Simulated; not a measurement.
# Cd2Rb4Se4O12, a composed functional: a self-consistent calculation at fixed positions

Program: an electronic-structure code (development build), plane waves with its own PAW datasets. The cell is disordered. It was generated, and needn't be a real material.

## Input

Lengths are in Å, energies in eV and positions fractional. Keys for the starting density, mixing and convergence are left out.

```yaml
crystal:
  lattice:
    - [7.071036, -0.324277, -1.232287]
    - [-1.021123, 8.263985, -0.784495]
    - [-0.758312, 0.723392, 6.73472]
  atoms:
    - { symbol: Cd, position: [0.416814, 0.565778, 0.217901] }
    - { symbol: Cd, position: [0.102078, 0.825443, 0.406275] }
    - { symbol: Rb, position: [0.734677, 0.707105, 0.960128] }
    - { symbol: Rb, position: [0.096366, 0.041227, 0.80705] }
    - { symbol: Rb, position: [0.268659, 0.457995, 0.628728] }
    - { symbol: Rb, position: [0.579003, 0.922079, 0.454542] }
    - { symbol: Se, position: [0.844289, 0.468001, 0.327902] }
    - { symbol: Se, position: [0.530548, 0.272824, 0.281994] }
    - { symbol: Se, position: [0.628877, 0.271521, 0.668479] }
    - { symbol: Se, position: [0.020243, 0.255879, 0.229143] }
    - { symbol: O, position: [0.098317, 0.713066, 0.732406] }
    - { symbol: O, position: [0.888729, 0.448155, 0.681351] }
    - { symbol: O, position: [0.06055, 0.525458, 0.145673] }
    - { symbol: O, position: [0.502386, 0.16013, 0.933088] }
    - { symbol: O, position: [0.28314, 0.326356, 0.031727] }
    - { symbol: O, position: [0.8921, 0.389012, 0.944042] }
    - { symbol: O, position: [0.810495, 0.169739, 0.93916] }
    - { symbol: O, position: [0.739931, 0.093796, 0.165473] }
    - { symbol: O, position: [0.837564, 0.652202, 0.599114] }
    - { symbol: O, position: [0.951983, 0.997751, 0.154474] }
    - { symbol: O, position: [0.885623, 0.255331, 0.518865] }
    - { symbol: O, position: [0.258281, 0.111866, 0.269958] }
kpoints:
  mp_grid: { grid: [3, 2, 3], shift: [0.0, 0.0, 0.0] }
magnetization:
  spin_polarized: false
scf:
  occupations: { method: fermi_dirac, width: 0.023 }
  lower_state_search: "off"
hamiltonian:
  pseudopotentials: { kind: paw }
  xc: { exchange: { pbe: 0.88, b88: 0.12 }, correlation: pbesol }
basis:
  ecutwfc: 420
```

## Result

- Free energy: -58330.3049 eV per cell, -2651.3775 eV per atom (its zero depends on the PAW datasets)
- Energy extrapolated to zero smearing: -58330.2919 eV per cell
- Valence electrons: 212
- k-points at the start of the run: 10
- Spin: not polarised

Electrons near each atom are the smooth valence density's integral over a sphere (radii in Å: Cd 1.40, Rb 1.40, Se 1.40, O 0.95). The spheres may overlap, only waves up to 11 Å⁻¹ are summed, and the values aren't ionic charges.

| Atom | Electrons |
|---|---|
| Cd 1 | 18.72 |
| Cd 2 | 18.57 |
| Rb 3 | 7.49 |
| Rb 4 | 7.50 |
| Rb 5 | 7.52 |
| Rb 6 | 7.50 |
| Se 7 | 15.00 |
| Se 8 | 14.96 |
| Se 9 | 14.90 |
| Se 10 | 14.86 |
| O 11 | 5.35 |
| O 12 | 5.35 |
| O 13 | 5.43 |
| O 14 | 5.32 |
| O 15 | 5.43 |
| O 16 | 5.36 |
| O 17 | 5.42 |
| O 18 | 5.36 |
| O 19 | 5.34 |
| O 20 | 5.44 |
| O 21 | 5.47 |
| O 22 | 5.45 |

Long-wave Fourier components of the smooth valence density, as its integral over the cell times exp(-iG·r), in electrons:

| h k l | d, Å | Re | Im |
|---|---|---|---|
| 0 1 0 | 8.270 | -25.4 | -38.3 |
| 1 0 0 | 6.814 | 20.9 | 14.4 |
| 0 0 1 | 6.535 | -11.8 | -44.1 |
| 1 -1 0 | 5.686 | -16.2 | -18.4 |
| 1 0 -1 | 5.570 | 8.15 | -1.00 |
| 0 1 -1 | 5.171 | 9.56 | -22.1 |
| 0 1 1 | 5.085 | -4.36 | -5.48 |
| 1 1 0 | 4.915 | 24.8 | 8.15 |
| 1 -1 -1 | 4.864 | 5.32 | 37.4 |
| 1 1 -1 | 4.409 | -1.54 | 8.82 |
| 1 0 1 | 4.164 | -16.8 | -0.52 |
| 0 2 0 | 4.135 | -17.0 | 1.02 |
| 1 -1 1 | 3.880 | 30.7 | 13.6 |
| 1 -2 0 | 3.792 | 3.73 | -23.0 |

This state isn't known to be the ground state.
